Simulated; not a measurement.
# SeS7Mg2Sc4, a composed functional: a self-consistent calculation at fixed positions

Program: an electronic-structure code (development build), plane waves with its own PAW datasets. The cell is a crystal's, with a point defect. It was generated, and needn't be a real material.

## Input

Lengths are in Å, energies in eV and positions fractional. Keys for the starting density, mixing and convergence are left out.

```yaml
crystal:
  lattice:
    - [0.012797, 5.533613, 5.520286]
    - [5.523089, 0.003567, 5.529515]
    - [5.528634, 5.548387, -0.001977]
  atoms:
    - { symbol: Se, position: [0.41122, 0.376655, 0.37291] }
    - { symbol: S, position: [0.416166, 0.887476, 0.83297] }
    - { symbol: S, position: [0.372682, 0.386673, 0.839338] }
    - { symbol: S, position: [0.88645, 0.447886, 0.865945] }
    - { symbol: S, position: [0.88556, 0.361122, 0.37562] }
    - { symbol: S, position: [0.820113, 0.901381, 0.857068] }
    - { symbol: S, position: [0.426601, 0.869458, 0.356619] }
    - { symbol: S, position: [0.815691, 0.890322, 0.406384] }
    - { symbol: Mg, position: [0.015954, 0.992218, 0.974555] }
    - { symbol: Mg, position: [0.221004, 0.259721, 0.272914] }
    - { symbol: Sc, position: [0.663443, 0.620751, 0.589024] }
    - { symbol: Sc, position: [0.115981, 0.610828, 0.618117] }
    - { symbol: Sc, position: [0.61835, 0.626298, 0.162143] }
    - { symbol: Sc, position: [0.666103, 0.136195, 0.602578] }
kpoints:
  mp_grid: { grid: [3, 3, 3], shift: [0.0, 0.0, 0.5] }
magnetization:
  spin_polarized: false
scf:
  occupations: { method: fermi_dirac, width: 0.0357 }
  lower_state_search: "off"
hamiltonian:
  pseudopotentials: { kind: paw }
  xc: { exchange: { b88: 0.11, rpbe: 0.89 }, correlation: pbe }
basis:
  ecutwfc: 420
```

## Result

- Free energy: -24249.3805 eV per cell, -1732.0986 eV per atom (its zero depends on the PAW datasets)
- Energy extrapolated to zero smearing: -24249.3805 eV per cell
- Valence electrons: 122
- k-points at the start of the run: 14
- Spin: not polarised

Electrons near each atom are the smooth valence density's integral over a sphere (radii in Å: Se 1.40, S 1.32, Mg 1.40, Sc 1.40). The spheres may overlap, only waves up to 11 Å⁻¹ are summed, and the values aren't ionic charges.

| Atom | Electrons |
|---|---|
| Se 1 | 15.22 |
| S 2 | 5.28 |
| S 3 | 5.29 |
| S 4 | 5.46 |
| S 5 | 5.56 |
| S 6 | 5.43 |
| S 7 | 5.39 |
| S 8 | 5.42 |
| Mg 9 | 8.67 |
| Mg 10 | 9.10 |
| Sc 11 | 9.44 |
| Sc 12 | 9.58 |
| Sc 13 | 9.52 |
| Sc 14 | 9.71 |

Long-wave Fourier components of the smooth valence density, as its integral over the cell times exp(-iG·r), in electrons:

| h k l | d, Å | Re | Im |
|---|---|---|---|
| 0 0 1 | 6.392 | -19.1 | -2.62 |
| 1 1 1 | 6.389 | -3.93 | -13.0 |
| 0 1 0 | 6.383 | -12.9 | -2.22 |
| 1 0 0 | 6.369 | -12.2 | 6.15 |
| 1 0 1 | 5.539 | 3.25 | 8.62 |
| 1 1 0 | 5.526 | -3.89 | 8.07 |
| 0 1 1 | 5.519 | 1.96 | 13.5 |
| 1 1 2 | 3.916 | 7.53 | 2.70 |
| 0 1 -1 | 3.916 | 24.8 | -0.86 |
| 2 1 1 | 3.908 | 6.86 | -0.07 |
| 1 2 1 | 3.908 | 8.20 | 9.04 |
| 1 -1 0 | 3.903 | 23.2 | 3.22 |
| 1 0 -1 | 3.902 | 22.8 | -11.5 |
| 1 0 2 | 3.343 | 23.1 | 9.37 |

This state isn't known to be the ground state.
